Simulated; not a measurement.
# SbS4Cu3, r2SCAN: a self-consistent calculation at fixed positions

Program: an electronic-structure code (development build), plane waves with its own PAW datasets. The cell is strained, with displaced atoms. It was generated, and needn't be a real material.

## Input

Lengths are in Å, energies in eV and positions fractional. Keys for the starting density, mixing and convergence are left out.

```yaml
crystal:
  lattice:
    - [-0.044301, 5.195239, 0.15835]
    - [5.359256, -0.044301, -0.024997]
    - [2.682474, 2.417119, -5.54736]
  atoms:
    - { symbol: Sb, position: [0.998382, 0.00327, 0.989774] }
    - { symbol: S, position: [0.369221, 0.381534, 0.74847] }
    - { symbol: S, position: [0.648623, 0.137568, 0.245912] }
    - { symbol: S, position: [0.884112, 0.859351, 0.74564] }
    - { symbol: S, position: [0.128412, 0.624106, 0.239559] }
    - { symbol: Cu, position: [0.765213, 0.252366, 0.502489] }
    - { symbol: Cu, position: [0.246375, 0.774197, 0.485847] }
    - { symbol: Cu, position: [0.504893, 0.512422, 0.984845] }
kpoints:
  mp_grid: { grid: [4, 4, 3], shift: [0.5, 0.5, 0.5] }
magnetization:
  spin_polarized: false
scf:
  occupations: { method: fermi_dirac }
  lower_state_search: "off"
hamiltonian:
  pseudopotentials: { kind: paw }
  xc: r2scan
basis:
  ecutwfc: 500
```

## Result

- Free energy: -30018.0428 eV per cell, -3752.2554 eV per atom (its zero depends on the PAW datasets)
- Energy extrapolated to zero smearing: -30018.0395 eV per cell
- Valence electrons: 96
- k-points at the start of the run: 24
- Spin: not polarised

Electrons near each atom are the smooth valence density's integral over a sphere (radii in Å: Sb 1.40, S 1.32, Cu 1.40). The spheres may overlap, only waves up to 11 Å⁻¹ are summed, and the values aren't ionic charges.

| Atom | Electrons |
|---|---|
| Sb 1 | 13.37 |
| S 2 | 5.48 |
| S 3 | 5.46 |
| S 4 | 5.57 |
| S 5 | 5.50 |
| Cu 6 | 18.65 |
| Cu 7 | 18.62 |
| Cu 8 | 18.71 |

Long-wave Fourier components of the smooth valence density, as the integral over the cell of the density times exp(-iG·r), in electrons:

| h k l | d, Å | Re | Im |
|---|---|---|---|
| 0 0 1 | 5.606 | -4.82 | 1.17 |
| 0 1 1 | 4.851 | -6.70 | 0.10 |
| 0 1 0 | 4.819 | -3.64 | 1.04 |
| 1 0 0 | 4.817 | -2.57 | 0.62 |
| 1 0 1 | 4.607 | -8.36 | -0.54 |
| 1 -1 0 | 3.758 | -5.50 | -0.35 |
| 1 1 1 | 3.697 | -5.69 | 2.17 |
| 1 -1 -1 | 3.194 | 53.1 | -12.3 |
| 1 1 0 | 3.139 | 54.0 | 5.97 |
| 1 0 -1 | 3.120 | -6.39 | 1.39 |
| 0 1 2 | 3.078 | -6.31 | -0.68 |
| 1 -1 1 | 3.054 | 52.3 | 16.1 |
| 0 1 -1 | 3.054 | -8.97 | 2.35 |
| 1 1 2 | 3.037 | 52.7 | -9.72 |

This state isn't known to be the ground state.
